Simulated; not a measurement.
# Ga2Tm, PBE: a self-consistent calculation at fixed positions

Program: an electronic-structure code (development build), plane waves with its own PAW datasets. The cell is a known structure type with other elements put in, at an estimated volume. It was generated, and needn't be a real material.

## Input

Lengths are in Å, energies in eV and positions fractional. Keys for the starting density, mixing and convergence are left out.

```yaml
crystal:
  lattice:
    - [1.923715, 3.331966, 0.0]
    - [-1.923715, 3.331966, 0.0]
    - [0.0, 0.0, 4.426203]
  atoms:
    - { symbol: Ga, position: [0.3333, 0.3334, 0.5] }
    - { symbol: Ga, position: [0.6666, 0.6667, 0.5] }
    - { symbol: Tm, position: [0.0, 0.0, 0.0] }
kpoints:
  mp_grid: { grid: [5, 5, 4], shift: [0.0, 0.0, 0.0] }
magnetization:
  spin_polarized: false
scf:
  occupations: { method: fermi_dirac }
  lower_state_search: "off"
hamiltonian:
  pseudopotentials: { kind: paw }
  xc: pbe
basis:
  ecutwfc: 420
```

## Result

- Free energy: -20478.1468 eV per cell, -6826.0489 eV per atom (its zero depends on the PAW datasets)
- Energy extrapolated to zero smearing: -20477.9519 eV per cell
- Valence electrons: 49
- k-points at the start of the run: 27
- Spin: not polarised

Electrons near each atom are the smooth valence density's integral over a sphere (radii in Å: Ga 1.40, Tm 1.40). The spheres may overlap, only waves up to 11 Å⁻¹ are summed, and the values aren't ionic charges.

| Atom | Electrons |
|---|---|
| Ga 1 | 12.72 |
| Ga 2 | 12.72 |
| Tm 3 | 20.95 |

Long-wave Fourier components of the smooth valence density, as the integral over the cell of the density times exp(-iG·r), in electrons:

| h k l | d, Å | Re | Im |
|---|---|---|---|
| 0 0 1 | 4.426 | -2.81 | 0.00 |
| 0 1 0 | 3.332 | 7.02 | 0.00 |
| 1 0 0 | 3.332 | 7.02 | 0.00 |
| 1 1 0 | 3.332 | 7.03 | 0.00 |
| 0 1 1 | 2.662 | 23.1 | 0.00 |
| 0 1 -1 | 2.662 | 23.1 | 0.00 |
| 1 0 1 | 2.662 | 23.1 | 0.00 |
| 1 0 -1 | 2.662 | 23.1 | 0.00 |
| 1 1 1 | 2.662 | 23.1 | 0.00 |
| 1 1 -1 | 2.662 | 23.1 | 0.00 |
| 0 0 2 | 2.213 | 27.6 | 0.00 |
| 1 -1 0 | 1.924 | 24.5 | 0.01 |
| 1 2 0 | 1.924 | 24.5 | 0.00 |
| 2 1 0 | 1.924 | 24.5 | 0.00 |

This state isn't known to be the ground state. Spin polarisation was switched off, and a magnetic state may lie much lower.
